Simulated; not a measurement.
# Te4Zr5, r2SCAN: a self-consistent calculation at fixed positions

Program: an electronic-structure code (development build), plane waves with its own PAW datasets. The cell is a slab in vacuum. It was generated, and needn't be a real material.

## Input

Lengths are in Å, energies in eV and positions fractional. Keys for the starting density, mixing and convergence are left out.

```yaml
crystal:
  lattice:
    - [3.86899, 0.0, 0.0]
    - [-1.795, -7.495888, 0.0]
    - [0.0, 0.0, 23.88982204]
  atoms:
    - { symbol: Te, position: [0.541013, 0.335301, 0.50333226] }
    - { symbol: Te, position: [0.219891, 0.766824, 0.47010067] }
    - { symbol: Te, position: [0.193305, 0.681473, 0.64419995] }
    - { symbol: Te, position: [0.958049, 0.228161, 0.36975419] }
    - { symbol: Zr, position: [0.335497, 0.01915, 0.57410602] }
    - { symbol: Zr, position: [0.687511, 0.672838, 0.55561789] }
    - { symbol: Zr, position: [0.35147, 0.955456, 0.35580006] }
    - { symbol: Zr, position: [0.970431, 0.341061, 0.5946322] }
    - { symbol: Zr, position: [0.93288, 0.06066, 0.47552979] }
kpoints:
  mp_grid: { grid: [5, 3, 1], shift: [0.0, 0.5, 0.0] }
magnetization:
  spin_polarized: false
scf:
  occupations: { method: fermi_dirac }
  lower_state_search: "off"
hamiltonian:
  pseudopotentials: { kind: paw }
  xc: r2scan
efield:
  axis: 3
  dipole_correction: true
basis:
  ecutwfc: 500
```

## Result

- Free energy: -48957.0203 eV per cell, -5439.6689 eV per atom (its zero depends on the PAW datasets)
- Energy extrapolated to zero smearing: -48956.8392 eV per cell
- Valence electrons: 124
- k-points at the start of the run: 8
- Spin: not polarised

Electrons near each atom are the smooth valence density's integral over a sphere (radii in Å: Te 1.40, Zr 1.40). The spheres may overlap, only waves up to 11 Å⁻¹ are summed, and the values aren't ionic charges.

| Atom | Electrons |
|---|---|
| Te 1 | 14.38 |
| Te 2 | 14.30 |
| Te 3 | 14.27 |
| Te 4 | 14.23 |
| Zr 5 | 10.03 |
| Zr 6 | 10.11 |
| Zr 7 | 9.89 |
| Zr 8 | 10.03 |
| Zr 9 | 10.15 |

Long-wave Fourier components of the smooth valence density, as the integral over the cell of the density times exp(-iG·r), in electrons:

| h k l | d, Å | Re | Im |
|---|---|---|---|
| 0 0 1 | 23.890 | -103 | 3.17 |
| 0 0 2 | 11.945 | 52.9 | -7.09 |
| 0 0 3 | 7.963 | -7.17 | 10.8 |
| 0 1 0 | 7.496 | 9.69 | -1.14 |
| 0 1 1 | 7.152 | -21.5 | -14.1 |
| 0 1 -1 | 7.152 | 6.54 | 17.8 |
| 0 1 2 | 6.349 | 18.7 | 18.0 |
| 0 1 -2 | 6.349 | -13.6 | -22.9 |
| 0 0 4 | 5.973 | -10.9 | -11.8 |
| 0 1 3 | 5.458 | -2.64 | -11.0 |
| 0 1 -3 | 5.458 | 6.05 | 12.7 |
| 0 0 5 | 4.778 | 1.41 | 8.21 |
| 0 1 4 | 4.671 | -15.2 | 1.36 |
| 0 1 -4 | 4.671 | 9.17 | 4.10 |

This state isn't known to be the ground state.
